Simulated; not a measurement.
# Sn2ZnNa6, r2SCAN: a self-consistent calculation at fixed positions

Program: an electronic-structure code (development build), plane waves with its own PAW datasets. The cell matches entry 4101591 of the Crystallography Open Database, at 1.017 times its volume per atom.

## Input

Lengths are in Å, energies in eV and positions fractional. Keys for the starting density, mixing and convergence are left out.

```yaml
crystal:
  lattice:
    - [0.0, 5.504808, 0.0]
    - [5.067505, -2.752404, 0.0]
    - [1.315339, 0.0, -9.276848]
  atoms:
    - { symbol: Sn, position: [0.14474, 0.28948, 0.75097] }
    - { symbol: Sn, position: [0.85526, 0.71052, 0.24903] }
    - { symbol: Zn, position: [0.0, 0.0, 0.0] }
    - { symbol: Na, position: [0.4703, 0.9406, 0.7247] }
    - { symbol: Na, position: [0.5297, 0.0594, 0.2753] }
    - { symbol: Na, position: [0.2926, 0.5852, 0.0705] }
    - { symbol: Na, position: [0.7074, 0.4148, 0.9295] }
    - { symbol: Na, position: [0.1736, 0.3472, 0.4092] }
    - { symbol: Na, position: [0.8264, 0.6528, 0.5908] }
kpoints:
  mp_grid: { grid: [4, 4, 2], shift: [0.0, 0.5, 0.0] }
magnetization:
  spin_polarized: false
scf:
  occupations: { method: fermi_dirac }
  lower_state_search: "off"
hamiltonian:
  pseudopotentials: { kind: paw }
  xc: r2scan
basis:
  ecutwfc: 500
```

## Result

- Free energy: -24336.6710 eV per cell, -2704.0746 eV per atom (its zero depends on the PAW datasets)
- Energy extrapolated to zero smearing: -24336.6562 eV per cell
- Valence electrons: 94
- k-points at the start of the run: 12
- Spin: not polarised

Electrons near each atom are the smooth valence density's integral over a sphere (radii in Å: Sn 1.40, Zn 1.40, Na 1.40). The spheres may overlap, only waves up to 11 Å⁻¹ are summed, and the values aren't ionic charges.

| Atom | Electrons |
|---|---|
| Sn 1 | 12.28 |
| Sn 2 | 12.28 |
| Zn 3 | 11.18 |
| Na 4 | 8.23 |
| Na 5 | 8.23 |
| Na 6 | 8.24 |
| Na 7 | 8.24 |
| Na 8 | 8.21 |
| Na 9 | 8.21 |

Long-wave Fourier components of the smooth valence density, as its integral over the cell times exp(-iG·r), in electrons:

| h k l | d, Å | Re | Im |
|---|---|---|---|
| 0 0 1 | 9.277 | 10.0 | 0.00 |
| 0 1 0 | 5.017 | -3.11 | 0.00 |
| 1 0 0 | 4.826 | 12.0 | 0.00 |
| 1 -1 0 | 4.826 | 12.0 | 0.00 |
| 0 1 1 | 4.698 | 16.0 | 0.00 |
| 0 0 2 | 4.638 | -10.6 | 0.00 |
| 1 0 1 | 4.405 | 9.16 | 0.00 |
| 1 -1 -1 | 4.405 | 9.16 | 0.00 |
| 0 1 -1 | 4.175 | -8.39 | 0.00 |
| 1 0 -1 | 4.168 | -3.07 | 0.00 |
| 1 -1 1 | 4.168 | -3.07 | 0.00 |
| 0 1 2 | 3.673 | 8.21 | 0.00 |
| 1 0 2 | 3.463 | 11.5 | 0.00 |
| 1 -1 -2 | 3.463 | 11.5 | 0.00 |

This state isn't known to be the ground state.
